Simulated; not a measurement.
# La2Cu7P6, a composed functional: a self-consistent calculation at fixed positions

Program: an electronic-structure code (development build), plane waves with its own PAW datasets. The cell is a crystal's, with a point defect. It was generated, and needn't be a real material.

## Input

Lengths are in Å, energies in eV and positions fractional. Keys for the starting density, mixing and convergence are left out.

```yaml
crystal:
  lattice:
    - [5.563626, 0.127602, 0.10299]
    - [0.127602, 5.899165, 0.032925]
    - [0.130835, 0.041827, 7.207802]
  atoms:
    - { symbol: La, position: [0.286493, 0.24023, 0.002145] }
    - { symbol: La, position: [0.743554, 0.778333, 0.987826] }
    - { symbol: Cu, position: [0.468348, 0.994925, 0.673248] }
    - { symbol: Cu, position: [0.488675, 0.486219, 0.652207] }
    - { symbol: Cu, position: [0.986226, 0.504242, 0.682054] }
    - { symbol: Cu, position: [0.990016, 0.950426, 0.320611] }
    - { symbol: Cu, position: [0.968517, 0.519248, 0.312383] }
    - { symbol: Cu, position: [0.508554, 0.533874, 0.346952] }
    - { symbol: Cu, position: [0.551618, 0.011908, 0.327789] }
    - { symbol: P, position: [0.781958, 0.226993, 0.823842] }
    - { symbol: P, position: [0.218684, 0.771802, 0.850858] }
    - { symbol: P, position: [0.285502, 0.750839, 0.167322] }
    - { symbol: P, position: [0.742564, 0.298154, 0.15838] }
    - { symbol: P, position: [0.240518, 0.252731, 0.451296] }
    - { symbol: P, position: [0.724268, 0.748688, 0.540016] }
kpoints:
  mp_grid: { grid: [3, 3, 3], shift: [0.5, 0.5, 0.0] }
magnetization:
  spin_polarized: false
scf:
  occupations: { method: fermi_dirac }
  lower_state_search: "off"
hamiltonian:
  pseudopotentials: { kind: paw }
  xc: { exchange: { rpw86: 0.19, slater: 0.81 }, correlation: lda }
basis:
  ecutwfc: 420
```

## Result

- Free energy: -62754.5633 eV per cell, -4183.6376 eV per atom (its zero depends on the PAW datasets)
- Energy extrapolated to zero smearing: -62754.4926 eV per cell
- Valence electrons: 185
- k-points at the start of the run: 14
- Spin: not polarised

Electrons near each atom are the smooth valence density's integral over a sphere (radii in Å: La 1.40, Cu 1.40, P 1.39). The spheres may overlap, only waves up to 11 Å⁻¹ are summed, and the values aren't ionic charges.

| Atom | Electrons |
|---|---|
| La 1 | 8.35 |
| La 2 | 8.39 |
| Cu 3 | 18.95 |
| Cu 4 | 18.91 |
| Cu 5 | 18.88 |
| Cu 6 | 18.80 |
| Cu 7 | 19.00 |
| Cu 8 | 19.30 |
| Cu 9 | 18.98 |
| P 10 | 4.63 |
| P 11 | 4.72 |
| P 12 | 4.97 |
| P 13 | 4.87 |
| P 14 | 4.68 |
| P 15 | 5.06 |

Long-wave Fourier components of the smooth valence density, as its integral over the cell times exp(-iG·r), in electrons:

| h k l | d, Å | Re | Im |
|---|---|---|---|
| 0 0 1 | 7.204 | -41.0 | -16.2 |
| 0 1 0 | 5.894 | -16.0 | 9.47 |
| 1 0 0 | 5.557 | -18.5 | 8.08 |
| 0 1 1 | 4.585 | 18.2 | -16.5 |
| 0 1 -1 | 4.539 | 4.79 | 8.95 |
| 1 0 1 | 4.479 | 21.9 | -17.0 |
| 1 0 -1 | 4.325 | 3.19 | 10.6 |
| 1 1 0 | 4.136 | -23.0 | 4.48 |
| 1 -1 0 | 3.957 | -8.70 | -7.35 |
| 1 1 1 | 3.641 | 8.94 | -13.9 |
| 0 0 2 | 3.602 | -49.4 | 12.3 |
| 1 1 -1 | 3.535 | -5.31 | 13.1 |
| 1 -1 1 | 3.496 | 3.64 | -12.7 |
| 1 -1 -1 | 3.441 | 1.52 | 14.9 |

This state isn't known to be the ground state.
